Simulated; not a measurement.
# O3AlLa, a composed functional: a self-consistent calculation at fixed positions

Program: an electronic-structure code (development build), plane waves with its own PAW datasets. The cell matches entry 1521195 of the Crystallography Open Database, at 1.032 times its volume per atom.

## Input

Lengths are in Å, energies in eV and positions fractional. Keys for the starting density, mixing and convergence are left out.

```yaml
crystal:
  lattice:
    - [3.85167, 0.0, 0.0]
    - [0.0, 3.85167, 0.0]
    - [0.0, 0.0, 3.85167]
  atoms:
    - { symbol: O, position: [0.5, 0.0, 0.0] }
    - { symbol: O, position: [0.0, 0.5, 0.0] }
    - { symbol: O, position: [0.0, 0.0, 0.5] }
    - { symbol: Al, position: [0.0, 0.0, 0.0] }
    - { symbol: La, position: [0.5, 0.5, 0.5] }
kpoints:
  mp_grid: { grid: [5, 5, 5], shift: [0.0, 0.0, 0.0] }
magnetization:
  spin_polarized: false
scf:
  occupations: { method: fermi_dirac }
  lower_state_search: "off"
hamiltonian:
  pseudopotentials: { kind: paw }
  xc: { exchange: r2scan, correlation: pbe }
basis:
  ecutwfc: 500
```

## Result

- Free energy: -8520.6877 eV per cell, -1704.1375 eV per atom (its zero depends on the PAW datasets)
- Energy extrapolated to zero smearing: -8520.6877 eV per cell
- Valence electrons: 32
- k-points at the start of the run: 10
- Spin: not polarised

Electrons near each atom are the smooth valence density's integral over a sphere (radii in Å: O 0.95, Al 1.40, La 1.40). The spheres may overlap, only waves up to 11 Å⁻¹ are summed, and the values aren't ionic charges.

| Atom | Electrons |
|---|---|
| O 1 | 5.82 |
| O 2 | 5.82 |
| O 3 | 5.82 |
| Al 4 | 3.66 |
| La 5 | 8.07 |

Long-wave Fourier components of the smooth valence density, as its integral over the cell times exp(-iG·r), in electrons:

| h k l | d, Å | Re | Im |
|---|---|---|---|
| 0 0 1 | 3.852 | 0.51 | 0.00 |
| 0 1 0 | 3.852 | 0.51 | 0.00 |
| 1 0 0 | 3.852 | 0.51 | 0.00 |
| 0 1 1 | 2.724 | -0.70 | 0.00 |
| 0 1 -1 | 2.724 | -0.70 | 0.00 |
| 1 0 1 | 2.724 | -0.70 | 0.00 |
| 1 0 -1 | 2.724 | -0.70 | 0.00 |
| 1 1 0 | 2.724 | -0.70 | 0.00 |
| 1 -1 0 | 2.724 | -0.70 | 0.00 |
| 1 1 1 | 2.224 | -12.6 | 0.00 |
| 1 1 -1 | 2.224 | -12.6 | 0.00 |
| 1 -1 1 | 2.224 | -12.6 | 0.00 |
| 1 -1 -1 | 2.224 | -12.6 | 0.00 |
| 0 0 2 | 1.926 | 9.75 | 0.00 |

This state isn't known to be the ground state.
